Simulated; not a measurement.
# Yb2Cr2O8, a composed functional: a self-consistent calculation at fixed positions

Program: an electronic-structure code (development build), plane waves with its own PAW datasets. The cell is strained, with displaced atoms. It was generated, and needn't be a real material.

## Input

Lengths are in Å, energies in eV and positions fractional. Keys for the starting density, mixing and convergence are left out.

```yaml
crystal:
  lattice:
    - [-3.532979, 3.480001, 3.160954]
    - [3.528122, -3.381012, 3.043041]
    - [3.580992, 3.429026, -3.048556]
  atoms:
    - { symbol: Yb, position: [0.019866, 0.007758, 0.00991] }
    - { symbol: Yb, position: [0.773146, 0.260597, 0.500021] }
    - { symbol: Cr, position: [0.508954, 0.505884, 0.974013] }
    - { symbol: Cr, position: [0.244697, 0.746716, 0.488674] }
    - { symbol: O, position: [0.511842, 0.325954, 0.20669] }
    - { symbol: O, position: [0.093829, 0.392894, 0.323131] }
    - { symbol: O, position: [0.148801, 0.322246, 0.826557] }
    - { symbol: O, position: [0.094513, 0.785884, 0.678584] }
    - { symbol: O, position: [0.232244, 0.921699, 0.315413] }
    - { symbol: O, position: [0.663185, 0.481831, 0.806283] }
    - { symbol: O, position: [0.582187, 0.912167, 0.659692] }
    - { symbol: O, position: [0.685053, 0.844139, 0.179995] }
kpoints:
  mp_grid: { grid: [4, 4, 4], shift: [0.0, 0.5, 0.0] }
magnetization:
  spin_polarized: false
scf:
  occupations: { method: fermi_dirac }
  lower_state_search: standard
hamiltonian:
  pseudopotentials: { kind: paw }
  xc: { exchange: r2scan, correlation: pbesol }
basis:
  ecutwfc: 500
```

## Result

- Free energy: -38976.7555 eV per cell, -3248.0630 eV per atom (its zero depends on the PAW datasets)
- Energy extrapolated to zero smearing: -38976.5758 eV per cell
- Valence electrons: 124
- k-points at the start of the run: 32
- Spin: not polarised

Electrons near each atom are the smooth valence density's integral over a sphere (radii in Å: Yb 1.40, Cr 1.40, O 0.95). The spheres may overlap, only waves up to 11 Å⁻¹ are summed, and the values aren't ionic charges.

| Atom | Electrons |
|---|---|
| Yb 1 | 22.16 |
| Yb 2 | 22.12 |
| Cr 3 | 16.54 |
| Cr 4 | 17.21 |
| O 5 | 5.70 |
| O 6 | 5.80 |
| O 7 | 5.81 |
| O 8 | 5.80 |
| O 9 | 5.88 |
| O 10 | 5.92 |
| O 11 | 5.84 |
| O 12 | 5.81 |

Long-wave Fourier components of the smooth valence density, as its integral over the cell times exp(-iG·r), in electrons:

| h k l | d, Å | Re | Im |
|---|---|---|---|
| 0 0 1 | 4.988 | -1.85 | -0.93 |
| 1 -1 0 | 4.920 | 1.68 | -1.05 |
| 1 0 0 | 4.690 | 9.41 | 3.38 |
| 1 0 -1 | 4.678 | 5.50 | -4.94 |
| 0 1 0 | 4.669 | 6.08 | -7.66 |
| 0 1 -1 | 4.542 | 7.68 | 8.78 |
| 1 -1 -1 | 3.554 | 62.4 | -2.70 |
| 1 -1 1 | 3.453 | 61.7 | -2.07 |
| 1 1 -1 | 3.101 | -2.66 | -1.54 |
| 0 1 1 | 2.844 | 1.82 | -2.36 |
| 2 -1 -1 | 2.822 | 2.51 | -0.14 |
| 1 0 1 | 2.821 | -1.37 | -4.33 |
| 1 0 -2 | 2.813 | 2.07 | 3.58 |
| 2 -1 0 | 2.799 | -2.66 | -1.52 |

This state isn't known to be the ground state.
